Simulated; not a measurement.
# Ca2In4Se4, a composed functional: a self-consistent calculation at fixed positions

Program: an electronic-structure code (development build), plane waves with its own PAW datasets. The cell is a known structure type with other elements put in, then strained and with its atoms displaced. It was generated, and needn't be a real material.

## Input

Lengths are in Å, energies in eV and positions fractional. Keys for the starting density, mixing and convergence are left out.

```yaml
crystal:
  lattice:
    - [2.108773, 3.430308, -0.098834]
    - [-2.137936, 3.447145, -0.08839]
    - [-0.045206, -0.467852, 17.722979]
  atoms:
    - { symbol: Ca, position: [0.047994, 0.935729, 0.491866] }
    - { symbol: Ca, position: [0.027921, 0.989942, 0.004507] }
    - { symbol: In, position: [0.613511, 0.688338, 0.332025] }
    - { symbol: In, position: [0.274627, 0.333273, 0.818499] }
    - { symbol: In, position: [0.673863, 0.640518, 0.175183] }
    - { symbol: In, position: [0.411129, 0.369591, 0.672208] }
    - { symbol: Se, position: [0.335259, 0.294038, 0.394217] }
    - { symbol: Se, position: [0.651996, 0.688522, 0.890822] }
    - { symbol: Se, position: [0.351056, 0.317593, 0.106382] }
    - { symbol: Se, position: [0.650169, 0.67018, 0.609452] }
kpoints:
  mp_grid: { grid: [5, 5, 1], shift: [0.0, 0.5, 0.0] }
magnetization:
  spin_polarized: false
scf:
  occupations: { method: gaussian, width: 0.0302 }
  lower_state_search: "off"
hamiltonian:
  pseudopotentials: { kind: paw }
  xc: { exchange: { slater: 0.16, pbe: 0.84 }, correlation: lyp }
basis:
  ecutwfc: 420
```

## Result

- Free energy: -47666.5529 eV per cell, -4766.6553 eV per atom (its zero depends on the PAW datasets)
- Energy extrapolated to zero smearing: -47666.5512 eV per cell
- Valence electrons: 136
- k-points at the start of the run: 13
- Spin: not polarised

Electrons near each atom are the smooth valence density's integral over a sphere (radii in Å: Ca 1.40, In 1.40, Se 1.40). The spheres may overlap, only waves up to 11 Å⁻¹ are summed, and the values aren't ionic charges.

| Atom | Electrons |
|---|---|
| Ca 1 | 8.49 |
| Ca 2 | 8.47 |
| In 3 | 11.67 |
| In 4 | 11.55 |
| In 5 | 11.60 |
| In 6 | 11.77 |
| Se 7 | 15.28 |
| Se 8 | 15.13 |
| Se 9 | 15.22 |
| Se 10 | 15.34 |

Long-wave Fourier components of the smooth valence density, as its integral over the cell times exp(-iG·r), in electrons:

| h k l | d, Å | Re | Im |
|---|---|---|---|
| 0 0 1 | 17.703 | -1.19 | 0.11 |
| 0 0 2 | 8.852 | 3.35 | 0.15 |
| 0 0 3 | 5.901 | 0.50 | -4.90 |
| 0 0 4 | 4.426 | -46.2 | 1.02 |
| 0 1 0 | 3.626 | -25.6 | 3.02 |
| 1 0 0 | 3.599 | -34.4 | -3.27 |
| 0 1 -1 | 3.569 | 2.52 | 1.06 |
| 1 0 -1 | 3.549 | 5.20 | 0.31 |
| 0 0 5 | 3.541 | 3.30 | -2.89 |
| 0 1 1 | 3.536 | -2.02 | -5.48 |
| 1 0 1 | 3.504 | 2.39 | 1.05 |
| 1 1 0 | 3.435 | -24.1 | -3.99 |
| 1 1 -1 | 3.406 | -1.81 | -2.32 |
| 0 1 -2 | 3.384 | 19.8 | -4.07 |

This state isn't known to be the ground state.
